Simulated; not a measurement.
# Rh2F6, r2SCAN with spin-orbit coupling: a self-consistent calculation at fixed positions

Program: an electronic-structure code (development build), plane waves with its own PAW datasets. The cell is a known structure type with other elements put in, at an estimated volume. It was generated, and needn't be a real material.

## Input

Lengths are in Å, energies in eV and positions fractional. Keys for the starting density, mixing and convergence are left out.

```yaml
crystal:
  lattice:
    - [4.828161, 0.0, 0.0]
    - [-2.414081, 4.181313, 0.0]
    - [-2.414081, 1.393771, 4.382704]
  atoms:
    - { symbol: Rh, position: [0.0, 0.0, 0.0], spin: 1, spin_axis: [-0.46478, 0.26834, 0.84379] }
    - { symbol: Rh, position: [0.5, 0.5, 0.5], spin: 1, spin_axis: [-0.46478, 0.26834, 0.84379] }
    - { symbol: F, position: [0.8838, 0.75, 0.75] }
    - { symbol: F, position: [0.25, 0.3838, 0.75] }
    - { symbol: F, position: [0.6162, 0.1162, 0.75] }
    - { symbol: F, position: [0.1162, 0.25, 0.25] }
    - { symbol: F, position: [0.75, 0.6162, 0.25] }
    - { symbol: F, position: [0.3838, 0.8838, 0.25] }
kpoints:
  mp_grid: { grid: [5, 5, 4], shift: [0.0, 0.0, 0.0] }
magnetization:
  noncollinear: true
  spin_orbit: true
scf:
  occupations: { method: gaussian, width: 0.015 }
hamiltonian:
  pseudopotentials: { kind: paw_fr }
  xc: r2scan
basis:
  ecutwfc: 500
```

## Result

- Free energy: -17671.0205 eV per cell, -2208.8776 eV per atom (its zero depends on the PAW datasets)
- Energy extrapolated to zero smearing: -17671.0205 eV per cell
- Valence electrons: 76
- k-points at the start of the run: 51
- Spin: spinor wavefunctions, with every site's spin moment under 0.01 μB

Electrons near each atom are the smooth valence density's integral over a sphere (radii in Å: Rh 1.40, F 0.96). The spheres may overlap, only waves up to 11 Å⁻¹ are summed, and the values aren't ionic charges.

| Atom | Electrons |
|---|---|
| Rh 1 | 17.39 |
| Rh 2 | 17.39 |
| F 3 | 6.85 |
| F 4 | 6.85 |
| F 5 | 6.85 |
| F 6 | 6.85 |
| F 7 | 6.85 |
| F 8 | 6.85 |

Long-wave Fourier components of the smooth valence density, as its integral over the cell times exp(-iG·r), in electrons:

| h k l | d, Å | Re | Im |
|---|---|---|---|
| 0 1 1 | 3.528 | 27.4 | 0.00 |
| 1 -1 0 | 3.528 | 27.4 | 0.00 |
| 1 0 -1 | 3.528 | 27.4 | 0.00 |
| 0 1 -1 | 2.584 | 15.1 | 0.00 |
| 1 -1 -2 | 2.584 | 15.1 | 0.00 |
| 1 0 1 | 2.584 | 15.1 | 0.00 |
| 1 -2 -1 | 2.414 | 3.52 | 0.00 |
| 1 1 0 | 2.414 | 3.52 | 0.00 |
| 2 -1 -1 | 2.414 | 3.52 | 0.00 |
| 0 0 2 | 2.191 | -10.8 | 0.00 |
| 1 -2 -2 | 2.115 | 21.0 | 0.00 |
| 1 -2 0 | 2.115 | -21.0 | 0.00 |
| 1 1 -1 | 2.115 | 21.0 | 0.00 |
| 1 1 1 | 2.115 | -21.0 | 0.00 |

This state isn't known to be the ground state.
